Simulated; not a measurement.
# Bi2Na6, r2SCAN: a self-consistent calculation at fixed positions

Program: an electronic-structure code (development build), plane waves with its own PAW datasets. The cell is a known structure type with other elements put in, at an estimated volume, with no exact symmetry. It was generated, and needn't be a real material.

## Input

Lengths are in Å, energies in eV and positions fractional. Keys for the starting density, mixing and convergence are left out.

```yaml
crystal:
  lattice:
    - [5.43857096, -0.09711048, -0.06487904]
    - [-2.80338594, 4.85967655, 0.00654453]
    - [-0.11497938, -0.05299145, 10.07038557]
  atoms:
    - { symbol: Bi, position: [0.335757, 0.626094, 0.243358] }
    - { symbol: Bi, position: [0.704339, 0.358721, 0.758142] }
    - { symbol: Na, position: [0.002884, 0.020449, 0.276722] }
    - { symbol: Na, position: [0.018178, 0.018752, 0.725828] }
    - { symbol: Na, position: [0.296874, 0.659648, 0.585686] }
    - { symbol: Na, position: [0.661433, 0.347498, 0.100885] }
    - { symbol: Na, position: [0.375979, 0.682272, 0.929763] }
    - { symbol: Na, position: [0.690325, 0.369429, 0.431474] }
kpoints:
  mp_grid: { grid: [4, 4, 2], shift: [0.0, 0.5, 0.0] }
magnetization:
  spin_polarized: false
scf:
  occupations: { method: methfessel_paxton, width: 0.0365 }
  lower_state_search: "off"
hamiltonian:
  pseudopotentials: { kind: paw }
  xc: r2scan
basis:
  ecutwfc: 500
```

## Result

- Free energy: -33757.5326 eV per cell, -4219.6916 eV per atom (its zero depends on the PAW datasets)
- Energy extrapolated to zero smearing: -33757.5326 eV per cell
- Valence electrons: 84
- k-points at the start of the run: 16
- Spin: not polarised

Electrons near each atom are the smooth valence density's integral over a sphere (radii in Å: Bi 1.40, Na 1.40). The spheres may overlap, only waves up to 11 Å⁻¹ are summed, and the values aren't ionic charges.

| Atom | Electrons |
|---|---|
| Bi 1 | 12.94 |
| Bi 2 | 12.91 |
| Na 3 | 8.27 |
| Na 4 | 8.25 |
| Na 5 | 8.20 |
| Na 6 | 8.20 |
| Na 7 | 8.19 |
| Na 8 | 8.20 |

Long-wave Fourier components of the smooth valence density, as the integral over the cell of the density times exp(-iG·r), in electrons:

| h k l | d, Å | Re | Im |
|---|---|---|---|
| 0 0 1 | 10.068 | -1.91 | -0.57 |
| 0 0 2 | 5.034 | -22.6 | -1.92 |
| 0 1 0 | 4.809 | -17.3 | -1.07 |
| 1 -1 0 | 4.805 | -8.17 | 1.60 |
| 1 0 0 | 4.661 | -8.39 | 1.06 |
| 1 -1 -1 | 4.363 | -7.99 | 5.81 |
| 0 1 -1 | 4.358 | -5.30 | -1.15 |
| 0 1 1 | 4.320 | 2.90 | 3.09 |
| 1 -1 1 | 4.311 | 7.13 | -1.99 |
| 1 0 -1 | 4.272 | 0.05 | -2.11 |
| 1 0 1 | 4.189 | -12.5 | 2.99 |
| 1 -1 -2 | 3.503 | -11.9 | -3.77 |
| 0 1 -2 | 3.497 | -9.01 | 2.54 |
| 1 0 -2 | 3.465 | -9.88 | -0.16 |

This state isn't known to be the ground state.
